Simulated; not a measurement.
# Ga2CaAl2, a composed functional: a self-consistent calculation at fixed positions

Program: an electronic-structure code (development build), plane waves with its own PAW datasets. The cell matches entry 8104451 of the Crystallography Open Database, at 0.973 times its volume per atom.

## Input

Lengths are in Å, energies in eV and positions fractional. Keys for the starting density, mixing and convergence are left out.

```yaml
crystal:
  lattice:
    - [0.0, 4.238715, 0.0]
    - [4.238715, 0.0, 0.0]
    - [2.119357, 2.119357, -5.456924]
  atoms:
    - { symbol: Ga, position: [0.38767, 0.38767, 0.22466] }
    - { symbol: Ga, position: [0.61233, 0.61233, 0.77534] }
    - { symbol: Ca, position: [0.0, 0.0, 0.0] }
    - { symbol: Al, position: [0.75, 0.25, 0.5] }
    - { symbol: Al, position: [0.25, 0.75, 0.5] }
kpoints:
  mp_grid: { grid: [3, 3, 2], shift: [0, 0, 0] }
magnetization:
  spin_polarized: false
scf:
  occupations: { method: fermi_dirac }
hamiltonian:
  pseudopotentials: { kind: paw }
  xc:
    exchange: pbe
    correlation: pbe
    exx: { coeff: 0.258, omega: 0.242 }
basis:
  ecutwfc: 420
```

## Result

The hybrid ran on the mesh above. Its free energy and density were then corrected to a 5×5×4 mesh, by adding the change that a PBE run showed between the two meshes.

- Free energy: -10462.1515 eV per cell, -2092.4303 eV per atom (its zero depends on the PAW datasets)
- Valence electrons: 42
- k-points at the start of the run: 8
- Spin: not polarised

Electrons near each atom are the smooth valence density's integral over a sphere (radii in Å: Ga 1.40, Ca 1.40, Al 1.40). The spheres may overlap, only waves up to 11 Å⁻¹ are summed, and the values aren't ionic charges.

| Atom | Electrons |
|---|---|
| Ga 1 | 12.30 |
| Ga 2 | 12.30 |
| Ca 3 | 8.43 |
| Al 4 | 2.17 |
| Al 5 | 2.17 |

Long-wave Fourier components of the smooth valence density, as its integral over the cell times exp(-iG·r), in electrons:

| h k l | d, Å | Re | Im |
|---|---|---|---|
| 0 0 1 | 5.457 | 7.92 | 0.00 |
| 0 1 0 | 3.951 | -9.05 | 0.00 |
| 1 0 1 | 3.951 | -9.05 | 0.00 |
| 0 1 1 | 3.951 | -9.05 | 0.00 |
| 1 0 0 | 3.951 | -9.05 | 0.00 |
| 1 1 1 | 2.997 | 22.7 | 0.00 |
| 1 -1 0 | 2.997 | 22.7 | 0.00 |
| 0 1 -1 | 2.761 | 14.3 | 0.00 |
| 0 1 2 | 2.761 | 14.2 | 0.00 |
| 1 0 2 | 2.761 | 14.2 | 0.00 |
| 1 0 -1 | 2.761 | 14.3 | 0.00 |
| 0 0 2 | 2.728 | -10.8 | 0.00 |
| 1 1 0 | 2.627 | 8.00 | 0.00 |
| 1 1 2 | 2.627 | 8.00 | 0.00 |

This state isn't known to be the ground state.
